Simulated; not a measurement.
# Mn4F6, PBE: a self-consistent calculation at fixed positions

Program: an electronic-structure code (development build), plane waves with its own PAW datasets. The cell is a known structure type with other elements put in, at an estimated volume. It was generated, and needn't be a real material.

## Input

Lengths are in Å, energies in eV and positions fractional. Keys for the starting density, mixing and convergence are left out.

```yaml
crystal:
  lattice:
    - [2.318043, -1.587196, -4.100052]
    - [0.0, 2.809351, -4.100052]
    - [3.010376, 1.587196, 4.100052]
  atoms:
    - { symbol: Mn, position: [0.1, 0.1, 0.3], spin: 4.5 }
    - { symbol: Mn, position: [0.4, 0.4, 0.2], spin: -4.5 }
    - { symbol: Mn, position: [0.9, 0.9, 0.7], spin: -4.5 }
    - { symbol: Mn, position: [0.6, 0.6, 0.8], spin: 4.5 }
    - { symbol: F, position: [0.7, 0.8, 0.75] }
    - { symbol: F, position: [0.25, 0.7, 0.75] }
    - { symbol: F, position: [0.8, 0.25, 0.75] }
    - { symbol: F, position: [0.3, 0.2, 0.25] }
    - { symbol: F, position: [0.75, 0.3, 0.25] }
    - { symbol: F, position: [0.2, 0.75, 0.25] }
kpoints:
  mp_grid: { grid: [5, 5, 4], shift: [0.5, 0.5, 0.0] }
magnetization:
  spin_polarized: true
scf:
  occupations: { method: fermi_dirac, width: 0.0761 }
hamiltonian:
  pseudopotentials: { kind: paw }
  xc: pbe
basis:
  ecutwfc: 420
```

## Result

- Free energy: -20404.4531 eV per cell, -2040.4453 eV per atom (its zero depends on the PAW datasets)
- Energy extrapolated to zero smearing: -20404.3719 eV per cell
- Valence electrons: 102
- k-points at the start of the run: 51 (the crystal's symmetry wasn't imposed)
- Spin: collinear
- Total spin moment of the cell: about 0.0 μB

Electrons near each atom are the smooth valence density's integral over a sphere (radii in Å: Mn 1.40, F 0.96). The spheres may overlap, only waves up to 11 Å⁻¹ are summed, and the values aren't ionic charges. The spin moments are the program's own, from other spheres that don't overlap.

| Atom | Electrons | Spin moment, μB |
|---|---|---|
| Mn 1 | 20.68 | 0.94 |
| Mn 2 | 20.68 | -0.94 |
| Mn 3 | 20.68 | 0.94 |
| Mn 4 | 20.68 | -0.94 |
| F 5 | 7.57 | 0.00 |
| F 6 | 7.57 | 0.00 |
| F 7 | 7.57 | 0.00 |
| F 8 | 7.57 | 0.00 |
| F 9 | 7.57 | 0.00 |
| F 10 | 7.57 | 0.00 |

Long-wave Fourier components of the smooth valence density, as its integral over the cell times exp(-iG·r), in electrons:

| h k l | d, Å | Re | Im |
|---|---|---|---|
| 1 0 -1 | 3.627 | 24.6 | 0.00 |
| 0 1 -1 | 3.627 | 24.6 | 0.00 |
| 1 1 0 | 3.627 | 24.6 | 0.00 |
| 1 0 1 | 2.652 | -40.0 | 0.00 |
| 0 1 1 | 2.652 | -40.0 | 0.00 |
| 1 1 -2 | 2.652 | -40.0 | 0.00 |
| 1 -1 0 | 2.485 | 27.0 | 0.00 |
| 2 1 -1 | 2.485 | 27.0 | 0.00 |
| 1 2 -1 | 2.485 | 27.0 | 0.00 |
| 0 0 2 | 2.245 | -53.5 | 0.00 |
| 1 -1 1 | 2.174 | -10.5 | 0.00 |
| 2 1 0 | 2.174 | 10.5 | 0.00 |
| 1 -1 -1 | 2.174 | 10.5 | 0.00 |
| 2 1 -2 | 2.174 | -10.5 | 0.00 |

This state isn't known to be the ground state.
